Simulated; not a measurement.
# FeO2Ho2, PBE: a self-consistent calculation at fixed positions

Program: an electronic-structure code (development build), plane waves with its own PAW datasets. The cell is a known structure type with other elements put in, then strained and with its atoms displaced. It was generated, and needn't be a real material.

## Input

Lengths are in Å, energies in eV and positions fractional. Keys for the starting density, mixing and convergence are left out.

```yaml
crystal:
  lattice:
    - [-0.046924, 3.608238, 0.018495]
    - [3.644929, -0.046924, -0.07075]
    - [1.910833, 1.751423, -5.523625]
  atoms:
    - { symbol: Fe, position: [0.986446, 0.996161, 0.002633] }
    - { symbol: O, position: [0.26035, 0.713981, 0.51985] }
    - { symbol: O, position: [0.723675, 0.262985, 0.485045] }
    - { symbol: Ho, position: [0.350375, 0.353196, 0.281065] }
    - { symbol: Ho, position: [0.661959, 0.653182, 0.684538] }
kpoints:
  mp_grid: { grid: [5, 5, 4], shift: [0.0, 0.0, 0.5] }
magnetization:
  spin_polarized: false
scf:
  occupations: { method: fermi_dirac }
  lower_state_search: "off"
hamiltonian:
  pseudopotentials: { kind: paw }
  xc: pbe
basis:
  ecutwfc: 420
```

## Result

- Free energy: -28250.6525 eV per cell, -5650.1305 eV per atom (its zero depends on the PAW datasets)
- Energy extrapolated to zero smearing: -28250.0672 eV per cell
- Valence electrons: 70
- k-points at the start of the run: 50
- Spin: not polarised

Electrons near each atom are the smooth valence density's integral over a sphere (radii in Å: Fe 1.40, O 0.95, Ho 1.40). The spheres may overlap, only waves up to 11 Å⁻¹ are summed, and the values aren't ionic charges.

| Atom | Electrons |
|---|---|
| Fe 1 | 15.29 |
| O 2 | 5.83 |
| O 3 | 5.82 |
| Ho 4 | 19.36 |
| Ho 5 | 19.63 |

Long-wave Fourier components of the smooth valence density, as its integral over the cell times exp(-iG·r), in electrons:

| h k l | d, Å | Re | Im |
|---|---|---|---|
| 0 0 1 | 5.494 | -7.34 | -1.22 |
| 0 1 1 | 3.498 | -4.97 | -1.46 |
| 1 0 0 | 3.437 | -5.39 | 1.65 |
| 1 0 1 | 3.417 | -4.06 | -0.37 |
| 0 1 0 | 3.417 | -6.58 | 0.55 |
| 0 0 2 | 2.747 | -1.25 | -5.14 |
| 0 1 2 | 2.635 | 34.0 | 4.45 |
| 1 -1 0 | 2.596 | 26.8 | 0.35 |
| 1 0 -1 | 2.583 | 33.4 | -2.32 |
| 1 0 2 | 2.558 | 29.7 | 4.43 |
| 0 1 -1 | 2.533 | 34.8 | -2.27 |
| 1 1 1 | 2.531 | 26.0 | 1.27 |
| 1 -1 -1 | 2.380 | 9.70 | 1.68 |
| 1 1 2 | 2.317 | 11.2 | 0.51 |

This state isn't known to be the ground state.
